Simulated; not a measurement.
# Cl2SnCu, PBE: a self-consistent calculation at fixed positions

Program: an electronic-structure code (development build), plane waves with its own PAW datasets. The cell is a known structure type with other elements put in, then strained and with its atoms displaced. It was generated, and needn't be a real material.

## Input

Lengths are in Å, energies in eV and positions fractional. Keys for the starting density, mixing and convergence are left out.

```yaml
crystal:
  lattice:
    - [-0.026331, 3.412187, 3.472707]
    - [3.485777, 0.003232, 3.443144]
    - [3.472593, 3.369439, 0.016417]
  atoms:
    - { symbol: Cl, position: [0.208901, 0.292691, 0.294086] }
    - { symbol: Cl, position: [0.835836, 0.760059, 0.625689] }
    - { symbol: Sn, position: [0.474101, 0.506288, 0.533278] }
    - { symbol: Cu, position: [0.01071, 0.047056, 0.972046] }
kpoints:
  mp_grid: { grid: [5, 5, 5], shift: [0.5, 0.5, 0.0] }
magnetization:
  spin_polarized: false
scf:
  occupations: { method: fermi_dirac }
  lower_state_search: "off"
hamiltonian:
  pseudopotentials: { kind: paw }
  xc: pbe
basis:
  ecutwfc: 420
```

## Result

- Free energy: -14808.1918 eV per cell, -3702.0480 eV per atom (its zero depends on the PAW datasets)
- Energy extrapolated to zero smearing: -14808.1663 eV per cell
- Valence electrons: 47
- k-points at the start of the run: 63
- Spin: not polarised

Electrons near each atom are the smooth valence density's integral over a sphere (radii in Å: Cl 1.28, Sn 1.40, Cu 1.40). The spheres may overlap, only waves up to 11 Å⁻¹ are summed, and the values aren't ionic charges.

| Atom | Electrons |
|---|---|
| Cl 1 | 6.21 |
| Cl 2 | 6.24 |
| Sn 3 | 12.02 |
| Cu 4 | 18.11 |

Long-wave Fourier components of the smooth valence density, as its integral over the cell times exp(-iG·r), in electrons:

| h k l | d, Å | Re | Im |
|---|---|---|---|
| 1 0 0 | 4.014 | 9.99 | -3.21 |
| 1 1 1 | 3.973 | 8.18 | -2.27 |
| 0 1 0 | 3.968 | 4.64 | -4.17 |
| 0 0 1 | 3.947 | 1.69 | 3.66 |
| 0 1 1 | 3.492 | 17.4 | -4.64 |
| 1 1 0 | 3.450 | 15.7 | -2.00 |
| 1 0 1 | 3.389 | 16.1 | 0.35 |
| 1 0 -1 | 2.459 | 21.8 | -1.92 |
| 1 2 1 | 2.450 | 22.8 | -7.96 |
| 1 -1 0 | 2.446 | 23.6 | 4.39 |
| 2 1 1 | 2.434 | 23.9 | -3.76 |
| 1 1 2 | 2.418 | 22.8 | -1.39 |
| 0 1 -1 | 2.401 | 21.9 | -6.56 |
| 1 -1 -1 | 2.109 | 3.97 | -0.97 |

This state isn't known to be the ground state.
